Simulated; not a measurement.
# Cs2NbKF6Al2HgS4, PBE: a self-consistent calculation at fixed positions

Program: an electronic-structure code (development build), plane waves with its own PAW datasets. The cell is a stack of two films. It was generated, and needn't be a real material.

## Input

Lengths are in Å, energies in eV and positions fractional. Keys for the starting density, mixing and convergence are left out.

```yaml
crystal:
  lattice:
    - [5.966878, -0.046853, -0.044153]
    - [3.028191, -5.814684, -0.064962]
    - [-0.079736, 0.081085, 10.854118]
  atoms:
    - { symbol: Cs, position: [0.223663, 0.229326, 0.319488] }
    - { symbol: Cs, position: [0.570853, 0.587833, 0.063186] }
    - { symbol: Nb, position: [0.89902, 0.898096, 0.194949] }
    - { symbol: K, position: [0.54738, 0.58964, 0.45374] }
    - { symbol: F, position: [0.73286, 0.18745, 0.294582] }
    - { symbol: F, position: [0.03166, 0.063127, 0.084001] }
    - { symbol: F, position: [0.051368, 0.62553, 0.083476] }
    - { symbol: F, position: [0.740147, 0.755452, 0.31539] }
    - { symbol: F, position: [0.184453, 0.777621, 0.320602] }
    - { symbol: F, position: [0.60858, 0.043843, 0.087576] }
    - { symbol: Al, position: [0.275869, 0.353738, 0.845859] }
    - { symbol: Hg, position: [0.878308, 0.126183, 0.636719] }
    - { symbol: Al, position: [0.559829, 0.735701, 0.751338] }
    - { symbol: S, position: [0.176713, 0.046144, 0.809939] }
    - { symbol: S, position: [0.417802, 0.482461, 0.693353] }
    - { symbol: S, position: [0.779314, 0.799766, 0.578415] }
    - { symbol: S, position: [0.85964, 0.679489, 0.899295] }
kpoints:
  mp_grid: { grid: [4, 3, 2], shift: [0.5, 0.5, 0.0] }
magnetization:
  spin_polarized: false
scf:
  occupations: { method: fermi_dirac }
  lower_state_search: "off"
hamiltonian:
  pseudopotentials: { kind: paw }
  xc: pbe
basis:
  ecutwfc: 420
```

## Result

- Free energy: -40789.9155 eV per cell, -2399.4068 eV per atom (its zero depends on the PAW datasets)
- Energy extrapolated to zero smearing: -40789.7455 eV per cell
- Valence electrons: 132
- k-points at the start of the run: 12
- Spin: not polarised

Electrons near each atom are the smooth valence density's integral over a sphere (radii in Å: Cs 1.40, Nb 1.40, K 1.40, F 0.96, Al 1.40, Hg 1.40, S 1.32). The spheres may overlap, only waves up to 11 Å⁻¹ are summed, and the values aren't ionic charges.

| Atom | Electrons |
|---|---|
| Cs 1 | 6.69 |
| Cs 2 | 6.76 |
| Nb 3 | 11.75 |
| K 4 | 7.96 |
| F 5 | 6.73 |
| F 6 | 6.68 |
| F 7 | 6.73 |
| F 8 | 6.70 |
| F 9 | 6.72 |
| F 10 | 6.72 |
| Al 11 | 2.04 |
| Hg 12 | 18.59 |
| Al 13 | 2.32 |
| S 14 | 5.37 |
| S 15 | 5.44 |
| S 16 | 5.28 |
| S 17 | 5.43 |

Long-wave Fourier components of the smooth valence density, as its integral over the cell times exp(-iG·r), in electrons:

| h k l | d, Å | Re | Im |
|---|---|---|---|
| 0 0 1 | 10.852 | -1.10 | -18.0 |
| 0 1 0 | 5.790 | 19.3 | 9.86 |
| 0 0 2 | 5.426 | -13.7 | -20.6 |
| 1 1 0 | 5.337 | 20.4 | 9.88 |
| 1 0 0 | 5.271 | 18.0 | 25.1 |
| 0 1 -1 | 5.140 | -13.3 | 11.3 |
| 0 1 1 | 5.078 | 14.9 | 1.68 |
| 1 1 -1 | 4.827 | -25.7 | 0.60 |
| 1 0 -1 | 4.753 | 2.70 | -5.37 |
| 1 1 1 | 4.752 | -0.55 | 12.5 |
| 1 0 1 | 4.729 | 7.90 | -7.95 |
| 0 1 -2 | 3.989 | -3.98 | 22.3 |
| 0 1 2 | 3.931 | -22.0 | -11.2 |
| 1 1 -2 | 3.843 | -18.8 | 9.06 |

This state isn't known to be the ground state.
